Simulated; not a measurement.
# Sm2Dy2, PBE +U: a self-consistent calculation at fixed positions

Program: an electronic-structure code (development build), plane waves with its own PAW datasets. The cell is a known structure type with other elements put in, at an estimated volume. It was generated, and needn't be a real material.

## Input

Lengths are in Å, energies in eV and positions fractional. Keys for the starting density, mixing and convergence are left out.

```yaml
crystal:
  lattice:
    - [0.0, 5.96403039, 5.96403039]
    - [2.9820152, 0.0, 2.9820152]
    - [2.9820152, 2.9820152, 0.0]
  atoms:
    - { symbol: Sm, position: [0.0, 0.0, 0.0], spin: 5.0 }
    - { symbol: Sm, position: [0.5, 0.0, 0.0], spin: -5.0 }
    - { symbol: Dy, position: [0.25, 0.5, 0.5], spin: 5.0 }
    - { symbol: Dy, position: [0.75, 0.5, 0.5], spin: -5.0 }
kpoints:
  mp_grid: { grid: [3, 5, 5], shift: [0.0, 0.0, 0.0] }
magnetization:
  spin_polarized: true
scf:
  occupations: { method: fermi_dirac }
hamiltonian:
  pseudopotentials: { kind: paw }
  xc: pbe
  hubbard:
    projectors: all-electron-ortho-atomic
    sites:
      - { species: Dy, l: f, u_eff: 3.94 }
      - { species: Sm, l: f, u_eff: 7.29 }
basis:
  ecutwfc: 420
```

## Result

- Free energy: -37693.2965 eV per cell, -9423.3241 eV per atom (its zero depends on the PAW datasets)
- Energy extrapolated to zero smearing: -37693.1973 eV per cell
- Valence electrons: 72
- k-points at the start of the run: 38 (the crystal's symmetry wasn't imposed)
- Spin: collinear
- Total spin moment of the cell: about 0.0 μB

Electrons near each atom are the smooth valence density's integral over a sphere (radii in Å: Sm 1.40, Dy 1.40). The spheres may overlap, only waves up to 11 Å⁻¹ are summed, and the values aren't ionic charges. The spin moments are the program's own, from other spheres that don't overlap.

| Atom | Electrons | Spin moment, μB |
|---|---|---|
| Sm 1 | 14.12 | 5.92 |
| Sm 2 | 14.12 | -5.92 |
| Dy 3 | 18.11 | 4.48 |
| Dy 4 | 18.11 | -4.49 |

Long-wave Fourier components of the smooth valence density, as its integral over the cell times exp(-iG·r), in electrons:

| h k l | d, Å | Re | Im |
|---|---|---|---|
| 0 0 1 | 3.443 | -7.75 | 0.00 |
| 0 1 0 | 3.443 | -7.75 | 0.00 |
| 2 1 1 | 3.443 | -7.75 | 0.00 |
| 2 0 0 | 3.443 | -7.75 | 0.00 |
| 0 1 1 | 2.982 | 42.4 | 0.00 |
| 2 0 1 | 2.982 | 42.4 | 0.00 |
| 2 1 0 | 2.982 | 42.4 | 0.00 |
| 0 1 -1 | 2.109 | 30.0 | 0.00 |
| 2 1 2 | 2.109 | 30.1 | 0.00 |
| 2 2 1 | 2.109 | 30.1 | 0.00 |
| 2 -1 0 | 2.109 | 30.0 | 0.00 |
| 2 0 -1 | 2.109 | 30.0 | 0.00 |
| 4 1 1 | 2.109 | 30.0 | 0.00 |
| 1 2 1 | 2.016 | 0.00 | -0.03 |

This state isn't known to be the ground state. An open f shell has many self-consistent states, and a run often ends in a higher one.
